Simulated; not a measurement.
# TiF2H4Se2, revPBE: a self-consistent calculation at fixed positions

Program: an electronic-structure code (development build), plane waves with its own PAW datasets. The cell is a stack of two films. It was generated, and needn't be a real material.

## Input

Lengths are in Å, energies in eV and positions fractional. Keys for the starting density, mixing and convergence are left out.

```yaml
crystal:
  lattice:
    - [3.952863, -0.045944, 0.097881]
    - [2.01622, -3.662183, -0.040384]
    - [0.280241, 0.295306, 11.355838]
  atoms:
    - { symbol: Ti, position: [0.139927, 0.839378, 0.035969] }
    - { symbol: F, position: [0.523672, 0.193066, 0.092733] }
    - { symbol: F, position: [0.170865, 0.851883, 0.214298] }
    - { symbol: H, position: [0.553519, 0.43197, 0.536449] }
    - { symbol: H, position: [0.86824, 0.804026, 0.875026] }
    - { symbol: H, position: [0.866864, 0.768101, 0.343086] }
    - { symbol: H, position: [0.249123, 0.112906, 0.696106] }
    - { symbol: Se, position: [0.176189, 0.111533, 0.444177] }
    - { symbol: Se, position: [0.615223, 0.42285, 0.79539] }
kpoints:
  mp_grid: { grid: [5, 5, 2], shift: [0.5, 0.5, 0.0] }
magnetization:
  spin_polarized: false
scf:
  occupations: { method: fermi_dirac }
  lower_state_search: "off"
hamiltonian:
  pseudopotentials: { kind: paw }
  xc: revpbe
basis:
  ecutwfc: 420
```

## Result

- Free energy: -15125.9793 eV per cell, -1680.6644 eV per atom (its zero depends on the PAW datasets)
- Energy extrapolated to zero smearing: -15125.8585 eV per cell
- Valence electrons: 62
- k-points at the start of the run: 26
- Spin: not polarised

Electrons near each atom are the smooth valence density's integral over a sphere (radii in Å: Ti 1.40, F 0.96, H 0.66, Se 1.40). The spheres may overlap, only waves up to 11 Å⁻¹ are summed, and the values aren't ionic charges.

| Atom | Electrons |
|---|---|
| Ti 1 | 10.38 |
| F 2 | 6.63 |
| F 3 | 6.61 |
| H 4 | 0.43 |
| H 5 | 0.51 |
| H 6 | 0.39 |
| H 7 | 0.42 |
| Se 8 | 14.46 |
| Se 9 | 14.57 |

Long-wave Fourier components of the smooth valence density, as its integral over the cell times exp(-iG·r), in electrons:

| h k l | d, Å | Re | Im |
|---|---|---|---|
| 0 0 1 | 11.334 | 7.03 | -2.53 |
| 0 0 2 | 5.667 | 4.10 | 4.30 |
| 0 0 3 | 3.778 | -13.7 | -24.3 |
| 0 1 0 | 3.635 | 8.70 | -6.67 |
| 0 1 -1 | 3.514 | -10.4 | 27.3 |
| 1 1 0 | 3.506 | 20.7 | -7.49 |
| 1 0 0 | 3.435 | -1.25 | -12.4 |
| 0 1 1 | 3.411 | 1.98 | -8.92 |
| 1 1 1 | 3.368 | 14.7 | 20.6 |
| 1 0 1 | 3.351 | -22.1 | -5.06 |
| 1 1 -1 | 3.331 | 11.3 | 10.7 |
| 1 0 -1 | 3.227 | 9.92 | 16.1 |
| 0 1 -2 | 3.134 | 9.42 | 3.08 |
| 1 0 2 | 3.030 | 6.98 | -11.6 |

This state isn't known to be the ground state.
